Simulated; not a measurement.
# Th2Si4Mn4, PBEsol: a self-consistent calculation at fixed positions

Program: an electronic-structure code (development build), plane waves with its own PAW datasets. The cell is strained, with displaced atoms. It was generated, and needn't be a real material.

## Input

Lengths are in Å, energies in eV and positions fractional. Keys for the starting density, mixing and convergence are left out.

```yaml
crystal:
  lattice:
    - [-1.986092, 2.053899, 5.351815]
    - [4.044707, 0.031664, 0.015657]
    - [0.063328, 8.423972, -0.055584]
  atoms:
    - { symbol: Th, position: [0.014822, 0.000297, 0.998416] }
    - { symbol: Th, position: [0.990827, 0.998307, 0.509924] }
    - { symbol: Si, position: [0.78155, 0.38803, 0.311255] }
    - { symbol: Si, position: [0.775293, 0.385467, 0.803219] }
    - { symbol: Si, position: [0.234149, 0.619223, 0.194011] }
    - { symbol: Si, position: [0.221261, 0.612073, 0.69879] }
    - { symbol: Mn, position: [0.500154, 0.256933, 0.628039] }
    - { symbol: Mn, position: [0.505003, 0.243417, 0.124494] }
    - { symbol: Mn, position: [0.494098, 0.761765, 0.873979] }
    - { symbol: Mn, position: [0.509091, 0.749708, 0.373863] }
kpoints:
  mp_grid: { grid: [4, 5, 3], shift: [0.0, 0.5, 0.0] }
magnetization:
  spin_polarized: false
scf:
  occupations: { method: fermi_dirac }
  lower_state_search: "off"
hamiltonian:
  pseudopotentials: { kind: paw }
  xc: pbesol
basis:
  ecutwfc: 420
```

## Result

- Free energy: -44076.1350 eV per cell, -4407.6135 eV per atom (its zero depends on the PAW datasets)
- Energy extrapolated to zero smearing: -44075.8218 eV per cell
- Valence electrons: 100
- k-points at the start of the run: 31
- Spin: not polarised

Electrons near each atom are the smooth valence density's integral over a sphere (radii in Å: Th 1.40, Si 1.40, Mn 1.40). The spheres may overlap, only waves up to 11 Å⁻¹ are summed, and the values aren't ionic charges.

| Atom | Electrons |
|---|---|
| Th 1 | 8.50 |
| Th 2 | 8.50 |
| Si 3 | 3.54 |
| Si 4 | 3.57 |
| Si 5 | 3.54 |
| Si 6 | 3.58 |
| Mn 7 | 14.47 |
| Mn 8 | 14.42 |
| Mn 9 | 14.48 |
| Mn 10 | 14.42 |

Long-wave Fourier components of the smooth valence density, as its integral over the cell times exp(-iG·r), in electrons:

| h k l | d, Å | Re | Im |
|---|---|---|---|
| 0 0 1 | 7.878 | 0.19 | 1.04 |
| 1 0 1 | 5.421 | 0.73 | -1.55 |
| 1 0 0 | 5.373 | -35.0 | 0.37 |
| 0 0 2 | 3.939 | 5.23 | -0.49 |
| 1 0 2 | 3.903 | 6.88 | -0.58 |
| 1 0 -1 | 3.850 | -1.29 | -1.90 |
| 0 1 0 | 3.795 | 6.71 | 0.08 |
| 1 -1 0 | 3.775 | 4.72 | -0.24 |
| 0 1 1 | 3.616 | 1.66 | 0.08 |
| 1 -1 1 | 3.566 | -1.97 | -0.96 |
| 1 -1 -1 | 3.263 | -2.46 | -0.58 |
| 0 1 -1 | 3.251 | 1.02 | -0.35 |
| 0 1 2 | 2.940 | -29.8 | 0.34 |
| 1 -1 2 | 2.895 | -29.8 | -0.84 |

This state isn't known to be the ground state.
